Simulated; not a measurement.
# SnMnF6, r2SCAN: a self-consistent calculation at fixed positions

Program: an electronic-structure code (development build), plane waves with its own PAW datasets. The cell is strained, with displaced atoms. It was generated, and needn't be a real material.

## Input

Lengths are in Å, energies in eV and positions fractional. Keys for the starting density, mixing and convergence are left out.

```yaml
crystal:
  lattice:
    - [2.676042, 4.690172, -0.047074]
    - [-2.538742, 4.610902, 0.011178]
    - [-0.096502, -3.118409, 4.568208]
  atoms:
    - { symbol: Sn, position: [0.060369, 0.017254, 0.011577] }
    - { symbol: Mn, position: [0.499038, 0.520899, 0.520052] }
    - { symbol: F, position: [0.471137, 0.769483, 0.293718] }
    - { symbol: F, position: [0.077665, 0.422976, 0.292442] }
    - { symbol: F, position: [0.858028, 0.979827, 0.245385] }
    - { symbol: F, position: [0.573298, 0.205004, 0.792581] }
    - { symbol: F, position: [0.969005, 0.525764, 0.717928] }
    - { symbol: F, position: [0.203306, 0.027487, 0.740108] }
kpoints:
  mp_grid: { grid: [4, 4, 4], shift: [0.5, 0.0, 0.5] }
magnetization:
  spin_polarized: true
scf:
  occupations: { method: fermi_dirac }
hamiltonian:
  pseudopotentials: { kind: paw }
  xc: r2scan
basis:
  ecutwfc: 500
```

## Result

- Free energy: -14802.5297 eV per cell, -1850.3162 eV per atom (its zero depends on the PAW datasets)
- Energy extrapolated to zero smearing: -14802.5297 eV per cell
- Valence electrons: 71
- k-points at the start of the run: 32
- Spin: collinear
- Total spin moment of the cell: about 5.0 μB

Electrons near each atom are the smooth valence density's integral over a sphere (radii in Å: Sn 1.40, Mn 1.40, F 0.96). The spheres may overlap, only waves up to 11 Å⁻¹ are summed, and the values aren't ionic charges. The spin moments are the program's own, from other spheres that don't overlap.

| Atom | Electrons | Spin moment, μB |
|---|---|---|
| Sn 1 | 12.14 | 0.00 |
| Mn 2 | 13.58 | 4.26 |
| F 3 | 6.70 | 0.03 |
| F 4 | 6.74 | 0.02 |
| F 5 | 6.67 | 0.01 |
| F 6 | 6.66 | 0.01 |
| F 7 | 6.66 | 0.02 |
| F 8 | 6.68 | 0.02 |

Long-wave Fourier components of the smooth valence density, as its integral over the cell times exp(-iG·r), in electrons:

| h k l | d, Å | Re | Im |
|---|---|---|---|
| 0 0 1 | 4.555 | -5.03 | 0.87 |
| 1 1 -1 | 4.411 | 0.59 | 1.93 |
| 1 0 0 | 4.334 | 3.07 | -4.85 |
| 0 1 0 | 4.285 | 1.26 | -1.48 |
| 1 0 -1 | 3.861 | 15.0 | 1.63 |
| 1 1 0 | 3.831 | 12.8 | -6.85 |
| 0 1 -1 | 3.726 | 13.7 | -3.03 |
| 1 1 -2 | 2.763 | 21.9 | -0.17 |
| 0 1 1 | 2.739 | 27.2 | -5.88 |
| 1 0 1 | 2.714 | 16.7 | -3.41 |
| 2 1 -1 | 2.700 | -2.59 | -2.41 |
| 1 2 -1 | 2.630 | 1.65 | -2.95 |
| 1 -1 0 | 2.606 | 9.64 | 1.90 |
| 1 0 -2 | 2.375 | -7.41 | 1.59 |

This state isn't known to be the ground state.
